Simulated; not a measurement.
# As2La2Be2, PBE: a self-consistent calculation at fixed positions

Program: an electronic-structure code (development build), plane waves with its own PAW datasets. The cell is a known structure type with other elements put in, then strained and with its atoms displaced. It was generated, and needn't be a real material.

## Input

Lengths are in Å, energies in eV and positions fractional. Keys for the starting density, mixing and convergence are left out.

```yaml
crystal:
  lattice:
    - [4.131684, -0.047605, 0.007884]
    - [-0.047605, 4.352123, -0.14524]
    - [0.013078, -0.240931, 7.094579]
  atoms:
    - { symbol: As, position: [0.001554, 0.494723, 0.770678] }
    - { symbol: As, position: [0.491444, 0.010191, 0.212567] }
    - { symbol: La, position: [0.000844, 0.503775, 0.357569] }
    - { symbol: La, position: [0.487402, 0.994971, 0.655462] }
    - { symbol: Be, position: [0.005389, 0.993194, 0.006956] }
    - { symbol: Be, position: [0.50865, 0.488069, 0.030418] }
kpoints:
  mp_grid: { grid: [4, 4, 3], shift: [0.5, 0.5, 0.0] }
magnetization:
  spin_polarized: false
scf:
  occupations: { method: fermi_dirac }
  lower_state_search: "off"
hamiltonian:
  pseudopotentials: { kind: paw }
  xc: pbe
basis:
  ecutwfc: 420
```

## Result

- Free energy: -22400.2726 eV per cell, -3733.3788 eV per atom (its zero depends on the PAW datasets)
- Energy extrapolated to zero smearing: -22400.2048 eV per cell
- Valence electrons: 56
- k-points at the start of the run: 24
- Spin: not polarised

Electrons near each atom are the smooth valence density's integral over a sphere (radii in Å: As 1.40, La 1.40, Be 1.31). The spheres may overlap, only waves up to 11 Å⁻¹ are summed, and the values aren't ionic charges.

| Atom | Electrons |
|---|---|
| As 1 | 14.09 |
| As 2 | 14.13 |
| La 3 | 8.33 |
| La 4 | 8.30 |
| Be 5 | 1.52 |
| Be 6 | 1.51 |

Long-wave Fourier components of the smooth valence density, as its integral over the cell times exp(-iG·r), in electrons:

| h k l | d, Å | Re | Im |
|---|---|---|---|
| 0 0 1 | 7.083 | -2.52 | 0.35 |
| 0 1 0 | 4.344 | -0.08 | -0.89 |
| 1 0 0 | 4.131 | 0.08 | -1.27 |
| 0 1 -1 | 3.819 | 1.98 | 12.9 |
| 0 1 1 | 3.597 | 1.14 | -13.8 |
| 1 0 1 | 3.572 | -1.64 | 13.8 |
| 1 0 -1 | 3.564 | -1.35 | -13.6 |
| 0 0 2 | 3.541 | -22.3 | -2.32 |
| 1 -1 0 | 3.027 | -27.2 | -1.14 |
| 1 1 0 | 2.961 | -26.6 | -0.43 |
| 0 1 -2 | 2.840 | 0.40 | 14.4 |
| 1 -1 1 | 2.834 | 0.11 | -0.68 |
| 1 1 -1 | 2.775 | 0.64 | 0.55 |
| 1 -1 -1 | 2.736 | 2.61 | 0.32 |

This state isn't known to be the ground state.
